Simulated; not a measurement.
# SeLu, PBEsol: a self-consistent calculation at fixed positions

Program: an electronic-structure code (development build), plane waves with its own PAW datasets. The cell matches entry 1538176 of the Crystallography Open Database, at 1.016 times its volume per atom.

## Input

Lengths are in Å, energies in eV and positions fractional. Keys for the starting density, mixing and convergence are left out.

```yaml
crystal:
  lattice:
    - [0.0, 2.803247, 2.803247]
    - [2.803247, 0.0, 2.803247]
    - [2.803247, 2.803247, 0.0]
  atoms:
    - { symbol: Se, position: [0.5, 0.5, 0.5] }
    - { symbol: Lu, position: [0.0, 0.0, 0.0] }
kpoints:
  mp_grid: { grid: [6, 6, 6], shift: [0.0, 0.0, 0.0] }
magnetization:
  spin_polarized: false
scf:
  occupations: { method: fermi_dirac }
  lower_state_search: "off"
hamiltonian:
  pseudopotentials: { kind: paw }
  xc: pbesol
basis:
  ecutwfc: 420
```

## Result

- Free energy: -20038.9445 eV per cell, -10019.4722 eV per atom (its zero depends on the PAW datasets)
- Energy extrapolated to zero smearing: -20038.9332 eV per cell
- Valence electrons: 41
- k-points at the start of the run: 16
- Spin: not polarised

Electrons near each atom are the smooth valence density's integral over a sphere (radii in Å: Se 1.40, Lu 1.40). The spheres may overlap, only waves up to 11 Å⁻¹ are summed, and the values aren't ionic charges.

| Atom | Electrons |
|---|---|
| Se 1 | 15.25 |
| Lu 2 | 22.96 |

Long-wave Fourier components of the smooth valence density, as its integral over the cell times exp(-iG·r), in electrons:

| h k l | d, Å | Re | Im |
|---|---|---|---|
| 0 0 1 | 3.237 | 6.48 | 0.00 |
| 0 1 0 | 3.237 | 6.48 | 0.00 |
| 1 0 0 | 3.237 | 6.48 | 0.00 |
| 1 1 1 | 3.237 | 6.48 | 0.00 |
| 0 1 1 | 2.803 | 26.9 | 0.00 |
| 1 0 1 | 2.803 | 26.9 | 0.00 |
| 1 1 0 | 2.803 | 26.9 | 0.00 |
| 0 1 -1 | 1.982 | 20.1 | 0.00 |
| 1 0 -1 | 1.982 | 20.1 | 0.00 |
| 1 1 2 | 1.982 | 20.1 | 0.00 |
| 1 2 1 | 1.982 | 20.1 | 0.00 |
| 1 -1 0 | 1.982 | 20.1 | 0.00 |
| 2 1 1 | 1.982 | 20.1 | 0.00 |
| 0 1 2 | 1.690 | 3.84 | 0.00 |

This state isn't known to be the ground state.
